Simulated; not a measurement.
# Pt4Ge2Se8, r2SCAN: a self-consistent calculation at fixed positions

Program: an electronic-structure code (development build), plane waves with its own PAW datasets. The cell is disordered. It was generated, and needn't be a real material.

## Input

Lengths are in Å, energies in eV and positions fractional. Keys for the starting density, mixing and convergence are left out.

```yaml
crystal:
  lattice:
    - [6.321778, -1.483856, 0.240921]
    - [-0.621407, 8.679148, -0.880768]
    - [-1.871745, 0.513847, 6.190557]
  atoms:
    - { symbol: Pt, position: [0.960917, 0.704162, 0.08908] }
    - { symbol: Pt, position: [0.072266, 0.11389, 0.233613] }
    - { symbol: Pt, position: [0.57294, 0.028805, 0.194017] }
    - { symbol: Pt, position: [0.434502, 0.072798, 0.602039] }
    - { symbol: Ge, position: [0.612362, 0.460975, 0.220804] }
    - { symbol: Ge, position: [0.887035, 0.196987, 0.628316] }
    - { symbol: Se, position: [0.609417, 0.831561, 0.83925] }
    - { symbol: Se, position: [0.481999, 0.712487, 0.375308] }
    - { symbol: Se, position: [0.336638, 0.29477, 0.845998] }
    - { symbol: Se, position: [0.153264, 0.448231, 0.470419] }
    - { symbol: Se, position: [0.076075, 0.968438, 0.829054] }
    - { symbol: Se, position: [0.135804, 0.75214, 0.554891] }
    - { symbol: Se, position: [0.652437, 0.489373, 0.656834] }
    - { symbol: Se, position: [0.055382, 0.407804, 0.01863] }
kpoints:
  mp_grid: { grid: [3, 2, 3], shift: [0.0, 0.0, 0.0] }
magnetization:
  spin_polarized: false
scf:
  occupations: { method: fermi_dirac }
  lower_state_search: "off"
hamiltonian:
  pseudopotentials: { kind: paw }
  xc: r2scan
basis:
  ecutwfc: 500
```

## Result

- Free energy: -102567.7846 eV per cell, -7326.2703 eV per atom (its zero depends on the PAW datasets)
- Energy extrapolated to zero smearing: -102567.6029 eV per cell
- Valence electrons: 228
- k-points at the start of the run: 10
- Spin: not polarised

Electrons near each atom are the smooth valence density's integral over a sphere (radii in Å: Pt 1.40, Ge 1.40, Se 1.40). The spheres may overlap, only waves up to 11 Å⁻¹ are summed, and the values aren't ionic charges.

| Atom | Electrons |
|---|---|
| Pt 1 | 16.58 |
| Pt 2 | 16.56 |
| Pt 3 | 16.55 |
| Pt 4 | 16.65 |
| Ge 5 | 12.44 |
| Ge 6 | 12.52 |
| Se 7 | 14.64 |
| Se 8 | 14.69 |
| Se 9 | 14.83 |
| Se 10 | 14.78 |
| Se 11 | 14.76 |
| Se 12 | 14.71 |
| Se 13 | 14.73 |
| Se 14 | 14.74 |

Long-wave Fourier components of the smooth valence density, as its integral over the cell times exp(-iG·r), in electrons:

| h k l | d, Å | Re | Im |
|---|---|---|---|
| 0 1 0 | 8.316 | 3.80 | -3.63 |
| 0 0 1 | 6.237 | -7.42 | 6.07 |
| 1 0 0 | 5.961 | 3.62 | -13.1 |
| 1 -1 0 | 5.763 | 5.22 | 1.19 |
| 0 1 -1 | 5.200 | -0.90 | -10.4 |
| 1 0 -1 | 5.060 | 13.5 | 13.7 |
| 0 1 1 | 4.803 | 12.4 | 6.23 |
| 1 -1 -1 | 4.757 | 7.46 | -15.3 |
| 1 1 0 | 4.260 | -15.8 | -10.4 |
| 0 2 0 | 4.158 | 10.8 | -0.01 |
| 1 -2 0 | 4.049 | -19.4 | 11.5 |
| 1 1 -1 | 3.990 | -24.5 | 9.16 |
| 1 -1 1 | 3.851 | 32.3 | 2.25 |
| 1 0 1 | 3.817 | 21.2 | 8.51 |

This state isn't known to be the ground state.
